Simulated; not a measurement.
# Bi2V2O8F12K2Nb2, r2SCAN: a self-consistent calculation at fixed positions

Program: an electronic-structure code (development build), plane waves with its own PAW datasets. The cell is a stack of two films. It was generated, and needn't be a real material.

## Input

Lengths are in Å, energies in eV and positions fractional. Keys for the starting density, mixing and convergence are left out.

```yaml
crystal:
  lattice:
    - [5.241607, 0.015268, 0.009589]
    - [0.015268, 5.216605, -0.02811]
    - [0.030339, -0.088937, 16.77111]
  atoms:
    - { symbol: Bi, position: [0.444192, 0.05128, 0.33153] }
    - { symbol: Bi, position: [0.454556, 0.547869, 0.149448] }
    - { symbol: V, position: [0.959979, 0.544711, 0.328993] }
    - { symbol: V, position: [0.951959, 0.067257, 0.154369] }
    - { symbol: O, position: [0.203477, 0.665121, 0.277768] }
    - { symbol: O, position: [0.109584, 0.785536, 0.093106] }
    - { symbol: O, position: [0.712246, 0.411414, 0.267704] }
    - { symbol: O, position: [0.837926, 0.289369, 0.094803] }
    - { symbol: O, position: [0.720611, 0.904741, 0.208326] }
    - { symbol: O, position: [0.341701, 0.292102, 0.031543] }
    - { symbol: O, position: [0.209271, 0.181619, 0.206649] }
    - { symbol: O, position: [0.604427, 0.794551, 0.031641] }
    - { symbol: F, position: [0.066701, 0.489964, 0.869785] }
    - { symbol: F, position: [0.958777, 0.095802, 0.73425] }
    - { symbol: F, position: [0.528779, 0.241037, 0.872107] }
    - { symbol: F, position: [0.678101, 0.659038, 0.730206] }
    - { symbol: F, position: [0.536954, 0.500784, 0.555605] }
    - { symbol: F, position: [0.673596, 0.078127, 0.416852] }
    - { symbol: F, position: [0.078624, 0.226246, 0.564333] }
    - { symbol: F, position: [0.924303, 0.642567, 0.420587] }
    - { symbol: F, position: [0.082947, 0.067246, 0.961803] }
    - { symbol: F, position: [0.523268, 0.069937, 0.645458] }
    - { symbol: F, position: [0.520461, 0.652018, 0.966485] }
    - { symbol: F, position: [0.127143, 0.640576, 0.642657] }
    - { symbol: K, position: [0.302817, 0.851856, 0.803734] }
    - { symbol: K, position: [0.318834, 0.870141, 0.49194] }
    - { symbol: Nb, position: [0.818392, 0.354925, 0.953136] }
    - { symbol: Nb, position: [0.813237, 0.360748, 0.649223] }
kpoints:
  mp_grid: { grid: [4, 4, 1], shift: [0.5, 0.5, 0.5] }
magnetization:
  spin_polarized: false
scf:
  occupations: { method: fermi_dirac }
  lower_state_search: "off"
hamiltonian:
  pseudopotentials: { kind: paw }
  xc: r2scan
basis:
  ecutwfc: 500
```

## Result

- Free energy: -57133.1944 eV per cell, -2040.4712 eV per atom (its zero depends on the PAW datasets)
- Energy extrapolated to zero smearing: -57133.0411 eV per cell
- Valence electrons: 232
- k-points at the start of the run: 8
- Spin: not polarised

Electrons near each atom are the smooth valence density's integral over a sphere (radii in Å: Bi 1.40, V 1.40, O 0.95, F 0.96, K 1.40, Nb 1.40). The spheres may overlap, only waves up to 11 Å⁻¹ are summed, and the values aren't ionic charges.

| Atom | Electrons |
|---|---|
| Bi 1 | 12.83 |
| Bi 2 | 12.45 |
| V 3 | 14.27 |
| V 4 | 14.28 |
| O 5 | 5.72 |
| O 6 | 5.51 |
| O 7 | 5.64 |
| O 8 | 5.76 |
| O 9 | 5.68 |
| O 10 | 5.37 |
| O 11 | 5.72 |
| O 12 | 5.62 |
| F 13 | 6.68 |
| F 14 | 6.65 |
| F 15 | 6.65 |
| F 16 | 6.65 |
| F 17 | 6.65 |
| F 18 | 6.83 |
| F 19 | 6.67 |
| F 20 | 6.84 |
| F 21 | 6.63 |
| F 22 | 6.64 |
| F 23 | 6.81 |
| F 24 | 6.64 |
| K 25 | 7.84 |
| K 26 | 7.88 |
| Nb 27 | 10.79 |
| Nb 28 | 10.66 |

Long-wave Fourier components of the smooth valence density, as its integral over the cell times exp(-iG·r), in electrons:

| h k l | d, Å | Re | Im |
|---|---|---|---|
| 0 0 1 | 16.770 | 12.4 | -20.5 |
| 0 0 2 | 8.385 | -8.09 | -13.9 |
| 0 0 3 | 5.590 | 17.3 | 10.3 |
| 1 0 0 | 5.242 | 4.33 | 10.1 |
| 0 1 0 | 5.216 | -8.40 | -10.9 |
| 1 0 1 | 5.008 | -1.75 | -0.41 |
| 1 0 -1 | 4.998 | 2.12 | -0.44 |
| 0 1 -1 | 4.996 | -9.03 | -2.26 |
| 0 1 1 | 4.966 | 2.68 | -12.2 |
| 1 0 2 | 4.452 | -4.78 | -5.71 |
| 0 1 -2 | 4.451 | 1.90 | -5.32 |
| 1 0 -2 | 4.437 | -9.01 | 0.49 |
| 0 1 2 | 4.408 | -9.86 | -5.20 |
| 0 0 4 | 4.193 | -16.1 | 8.96 |

This state isn't known to be the ground state.
